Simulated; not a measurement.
# Ba2MnSeO6, r2SCAN: a self-consistent calculation at fixed positions

Program: an electronic-structure code (development build), plane waves with its own PAW datasets. The cell is a known structure type with other elements put in, then strained and with its atoms displaced. It was generated, and needn't be a real material.

## Input

Lengths are in Å, energies in eV and positions fractional. Keys for the starting density, mixing and convergence are left out.

```yaml
crystal:
  lattice:
    - [0.019262, 4.14001, 4.121932]
    - [4.231318, -0.027074, 4.168267]
    - [4.062114, 4.017142, 0.14213]
  atoms:
    - { symbol: Ba, position: [0.240899, 0.259677, 0.261929] }
    - { symbol: Ba, position: [0.747138, 0.754596, 0.748027] }
    - { symbol: Mn, position: [0.986089, 0.008481, 0.01651], spin: 4.5 }
    - { symbol: Se, position: [0.490774, 0.501982, 0.500038] }
    - { symbol: O, position: [0.683045, 0.24493, 0.278506] }
    - { symbol: O, position: [0.263165, 0.73138, 0.274032] }
    - { symbol: O, position: [0.258378, 0.761039, 0.740973] }
    - { symbol: O, position: [0.739987, 0.316621, 0.681219] }
    - { symbol: O, position: [0.232562, 0.264099, 0.742381] }
    - { symbol: O, position: [0.755673, 0.723397, 0.272452] }
kpoints:
  mp_grid: { grid: [4, 4, 4], shift: [0.0, 0.5, 0.0] }
magnetization:
  spin_polarized: true
scf:
  occupations: { method: cold, width: 0.0961 }
hamiltonian:
  pseudopotentials: { kind: paw }
  xc: r2scan
basis:
  ecutwfc: 500
```

## Result

- Free energy: -24725.9915 eV per cell, -2472.5992 eV per atom (its zero depends on the PAW datasets)
- Energy extrapolated to zero smearing: -24725.9919 eV per cell
- Valence electrons: 87
- k-points at the start of the run: 32
- Spin: collinear
- Total spin moment of the cell: about 4.9 μB

Electrons near each atom are the smooth valence density's integral over a sphere (radii in Å: Ba 1.40, Mn 1.40, Se 1.40, O 0.95). The spheres may overlap, only waves up to 11 Å⁻¹ are summed, and the values aren't ionic charges. The spin moments are the program's own, from other spheres that don't overlap.

| Atom | Electrons | Spin moment, μB |
|---|---|---|
| Ba 1 | 7.40 | 0.00 |
| Ba 2 | 7.38 | 0.00 |
| Mn 3 | 14.17 | 3.82 |
| Se 4 | 15.97 | 0.06 |
| O 5 | 5.68 | 0.05 |
| O 6 | 5.70 | 0.09 |
| O 7 | 5.62 | 0.04 |
| O 8 | 5.73 | 0.08 |
| O 9 | 5.66 | 0.04 |
| O 10 | 5.66 | 0.05 |

Long-wave Fourier components of the smooth valence density, as its integral over the cell times exp(-iG·r), in electrons:

| h k l | d, Å | Re | Im |
|---|---|---|---|
| 0 1 0 | 4.825 | -4.51 | -0.09 |
| 1 1 1 | 4.786 | 1.12 | -1.21 |
| 1 0 0 | 4.755 | -2.88 | -0.13 |
| 0 0 1 | 4.568 | -6.49 | -1.57 |
| 0 1 1 | 4.132 | 23.7 | -0.54 |
| 1 0 1 | 4.089 | 24.4 | 0.35 |
| 1 1 0 | 4.070 | 22.9 | 0.26 |
| 1 2 1 | 2.969 | 18.2 | -4.34 |
| 1 -1 0 | 2.962 | 18.9 | -0.26 |
| 2 1 1 | 2.921 | 17.1 | 3.24 |
| 1 1 2 | 2.854 | 18.1 | -3.19 |
| 0 1 -1 | 2.850 | 19.3 | 2.05 |
| 1 0 -1 | 2.834 | 17.8 | -1.06 |
| 0 2 1 | 2.539 | -3.13 | -1.47 |

This state isn't known to be the ground state.
